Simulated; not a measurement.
# Na4Mg2BrCl, r2SCAN: a self-consistent calculation at fixed positions

Program: an electronic-structure code (development build), plane waves with its own PAW datasets. The cell is a crystal's, with a point defect. It was generated, and needn't be a real material.

## Input

Lengths are in Å, energies in eV and positions fractional. Keys for the starting density, mixing and convergence are left out.

```yaml
crystal:
  lattice:
    - [5.042274, -0.093017, 0.178442]
    - [-2.601692, 4.531075, -0.148767]
    - [0.356807, -0.137485, 10.227841]
  atoms:
    - { symbol: Na, position: [0.348309, 0.684731, 0.58493] }
    - { symbol: Na, position: [0.666403, 0.331555, 0.079352] }
    - { symbol: Na, position: [0.354249, 0.663492, 0.931074] }
    - { symbol: Na, position: [0.644923, 0.312791, 0.427969] }
    - { symbol: Mg, position: [0.978879, 0.999601, 0.246128] }
    - { symbol: Mg, position: [0.954006, 0.988132, 0.738707] }
    - { symbol: Br, position: [0.33002, 0.668218, 0.245979] }
    - { symbol: Cl, position: [0.645009, 0.335505, 0.741658] }
kpoints:
  mp_grid: { grid: [4, 4, 2], shift: [0.5, 0.0, 0.0] }
magnetization:
  spin_polarized: false
scf:
  occupations: { method: fermi_dirac, width: 0.1306 }
  lower_state_search: "off"
hamiltonian:
  pseudopotentials: { kind: paw }
  xc: r2scan
basis:
  ecutwfc: 500
```

## Result

- Free energy: -13685.7528 eV per cell, -1710.7191 eV per atom (its zero depends on the PAW datasets)
- Energy extrapolated to zero smearing: -13685.6341 eV per cell
- Valence electrons: 70
- k-points at the start of the run: 16
- Spin: not polarised

Electrons near each atom are the smooth valence density's integral over a sphere (radii in Å: Na 1.40, Mg 1.40, Br 1.40, Cl 1.28). The spheres may overlap, only waves up to 11 Å⁻¹ are summed, and the values aren't ionic charges.

| Atom | Electrons |
|---|---|
| Na 1 | 8.20 |
| Na 2 | 8.20 |
| Na 3 | 8.21 |
| Na 4 | 8.19 |
| Mg 5 | 8.76 |
| Mg 6 | 8.71 |
| Br 7 | 6.08 |
| Cl 8 | 6.18 |

Long-wave Fourier components of the smooth valence density, as its integral over the cell times exp(-iG·r), in electrons:

| h k l | d, Å | Re | Im |
|---|---|---|---|
| 0 0 1 | 10.206 | -0.40 | 0.22 |
| 0 0 2 | 5.103 | -9.60 | -3.75 |
| 0 1 0 | 4.481 | -1.78 | 0.12 |
| 1 -1 0 | 4.454 | -2.13 | 2.47 |
| 1 0 0 | 4.323 | -6.48 | 3.79 |
| 1 -1 1 | 4.197 | -3.78 | 1.96 |
| 0 1 -1 | 4.141 | 2.84 | 1.19 |
| 0 1 1 | 4.066 | -6.54 | 0.14 |
| 1 0 1 | 4.051 | 2.27 | -1.73 |
| 1 -1 -1 | 3.976 | 4.88 | 0.54 |
| 1 0 -1 | 3.914 | -2.04 | 1.30 |
| 1 -1 2 | 3.486 | -18.5 | -1.28 |
| 0 1 -2 | 3.409 | -18.8 | 0.22 |
| 0 0 3 | 3.402 | 2.51 | -0.45 |

This state isn't known to be the ground state.
